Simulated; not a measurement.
# O3NdCr, r2SCAN with spin-orbit coupling: a self-consistent calculation at fixed positions

Program: an electronic-structure code (development build), plane waves with its own PAW datasets. The cell is strained, with displaced atoms. It was generated, and needn't be a real material.

## Input

Lengths are in Å, energies in eV and positions fractional. Keys for the starting density, mixing and convergence are left out.

```yaml
crystal:
  lattice:
    - [3.84568, 0.000616, 0.009137]
    - [0.000616, 3.87725, 0.002811]
    - [0.009137, 0.002811, 3.866787]
  atoms:
    - { symbol: O, position: [0.502162, 0.523805, 0.006317] }
    - { symbol: O, position: [0.998856, 0.50573, 0.512756] }
    - { symbol: O, position: [0.518656, 0.007834, 0.498175] }
    - { symbol: Nd, position: [0.01407, 0.988851, 0.994333], spin: 3, spin_axis: [1.0, 0.00016, 0.00238] }
    - { symbol: Cr, position: [0.487741, 0.502488, 0.502301], spin: 3, spin_axis: [1.0, 0.00016, 0.00238] }
kpoints:
  mp_grid: { grid: [5, 5, 5], shift: [0.5, 0.0, 0.0] }
magnetization:
  noncollinear: true
  spin_orbit: true
scf:
  occupations: { method: fermi_dirac }
hamiltonian:
  pseudopotentials: { kind: paw_fr }
  xc: r2scan
basis:
  ecutwfc: 500
```

## Result

- Free energy: -12424.0335 eV per cell, -2484.8067 eV per atom (its zero depends on the PAW datasets)
- Energy extrapolated to zero smearing: -12424.0125 eV per cell
- Valence electrons: 46
- k-points at the start of the run: 125
- Spin: spinor wavefunctions
- Total spin moment of the cell: about (6.0, 0.0, 0.0) μB

Electrons near each atom are the smooth valence density's integral over a sphere (radii in Å: O 0.95, Nd 1.40, Cr 1.40). The spheres may overlap, only waves up to 11 Å⁻¹ are summed, and the values aren't ionic charges. The spin moments are the program's own, under a smooth weight round each atom that overlaps its neighbours', so an atom can show some of a neighbour's spin and they needn't add up to the total.

| Atom | Electrons | Spin moment (x, y, z), μB |
|---|---|---|
| O 1 | 5.78 | 0.31, 0.00, 0.00 |
| O 2 | 5.79 | 0.32, 0.00, 0.00 |
| O 3 | 5.77 | 0.29, 0.00, 0.00 |
| Nd 4 | 11.34 | 2.95, 0.00, 0.01 |
| Cr 5 | 14.58 | 2.43, 0.00, 0.01 |

Long-wave Fourier components of the smooth valence density, as the integral over the cell of the density times exp(-iG·r), in electrons:

| h k l | d, Å | Re | Im |
|---|---|---|---|
| 0 1 0 | 3.877 | -7.28 | 1.47 |
| 0 0 1 | 3.867 | -7.31 | 0.61 |
| 1 0 0 | 3.846 | -7.29 | -0.86 |
| 0 1 1 | 2.740 | 10.3 | 0.84 |
| 0 1 -1 | 2.736 | 10.3 | 1.12 |
| 1 0 1 | 2.733 | 10.2 | 0.34 |
| 1 1 0 | 2.731 | 10.2 | 0.58 |
| 1 -1 0 | 2.730 | 10.1 | 0.58 |
| 1 0 -1 | 2.720 | 10.1 | -0.95 |
| 1 1 1 | 2.235 | 7.14 | -1.94 |
| 1 -1 1 | 2.233 | 7.22 | -1.08 |
| 1 -1 -1 | 2.228 | 7.10 | -0.81 |
| 1 1 -1 | 2.226 | 7.14 | -1.67 |
| 0 2 0 | 1.939 | 17.9 | -1.15 |

This state isn't known to be the ground state. An open f shell has many self-consistent states, and a run often ends in a higher one.
